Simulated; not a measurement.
# S5Pt2Na5, BLYP: a self-consistent calculation at fixed positions

Program: an electronic-structure code (development build), plane waves with its own PAW datasets. The cell is a known structure type with other elements put in, at an estimated volume. It was generated, and needn't be a real material.

## Input

Lengths are in Å, energies in eV and positions fractional. Keys for the starting density, mixing and convergence are left out.

```yaml
crystal:
  lattice:
    - [0.0, 0.0, 6.294311]
    - [4.62817, -4.62817, 3.147155]
    - [4.62817, 4.62817, -3.147155]
  atoms:
    - { symbol: S, position: [0.0, 0.3101, 0.3101] }
    - { symbol: S, position: [0.3101, 0.6899, 0.3101] }
    - { symbol: S, position: [0.0, 0.6899, 0.6899] }
    - { symbol: S, position: [0.6899, 0.3101, 0.6899] }
    - { symbol: Pt, position: [0.733, 0.5, 0.5] }
    - { symbol: Pt, position: [0.233, 0.5, 0.5] }
    - { symbol: S, position: [0.506, 0.0, 0.0] }
    - { symbol: Na, position: [0.971, 0.0, 0.0] }
    - { symbol: Na, position: [0.5203, 0.0, 0.4166] }
    - { symbol: Na, position: [0.5203, 0.5834, 0.0] }
    - { symbol: Na, position: [0.1037, 0.0, 0.5834] }
    - { symbol: Na, position: [0.1037, 0.4166, 0.0] }
kpoints:
  mp_grid: { grid: [4, 3, 3], shift: [0.0, 0.5, 0.5] }
magnetization:
  spin_polarized: false
scf:
  occupations: { method: fermi_dirac }
  lower_state_search: "off"
hamiltonian:
  pseudopotentials: { kind: paw }
  xc: blyp
basis:
  ecutwfc: 420
```

## Result

- Free energy: -37086.1850 eV per cell, -3090.5154 eV per atom (its zero depends on the PAW datasets)
- Energy extrapolated to zero smearing: -37086.0775 eV per cell
- Valence electrons: 111
- k-points at the start of the run: 14
- Spin: not polarised

Electrons near each atom are the smooth valence density's integral over a sphere (radii in Å: S 1.32, Pt 1.40, Na 1.40). The spheres may overlap, only waves up to 11 Å⁻¹ are summed, and the values aren't ionic charges.

| Atom | Electrons |
|---|---|
| S 1 | 5.45 |
| S 2 | 5.45 |
| S 3 | 5.45 |
| S 4 | 5.45 |
| Pt 5 | 17.12 |
| Pt 6 | 17.12 |
| S 7 | 5.17 |
| Na 8 | 8.26 |
| Na 9 | 8.25 |
| Na 10 | 8.25 |
| Na 11 | 8.25 |
| Na 12 | 8.25 |

Long-wave Fourier components of the smooth valence density, as its integral over the cell times exp(-iG·r), in electrons:

| h k l | d, Å | Re | Im |
|---|---|---|---|
| 0 1 0 | 6.545 | -23.7 | 0.00 |
| 0 0 1 | 6.545 | -23.7 | 0.00 |
| 1 0 0 | 5.205 | 5.59 | -5.91 |
| 1 0 -1 | 5.205 | 5.59 | -5.91 |
| 1 1 0 | 5.205 | 5.59 | -5.91 |
| 1 1 -1 | 5.205 | 5.59 | -5.91 |
| 0 1 1 | 4.628 | 16.6 | 0.00 |
| 0 1 -1 | 4.628 | 16.6 | 0.00 |
| 1 2 0 | 3.459 | -1.27 | 7.20 |
| 1 2 -1 | 3.459 | -1.27 | 7.20 |
| 1 -1 0 | 3.459 | -1.27 | 7.20 |
| 1 -1 -1 | 3.459 | -1.27 | 7.20 |
| 1 0 1 | 3.459 | -1.27 | 7.20 |
| 1 1 1 | 3.459 | -1.27 | 7.20 |

This state isn't known to be the ground state.
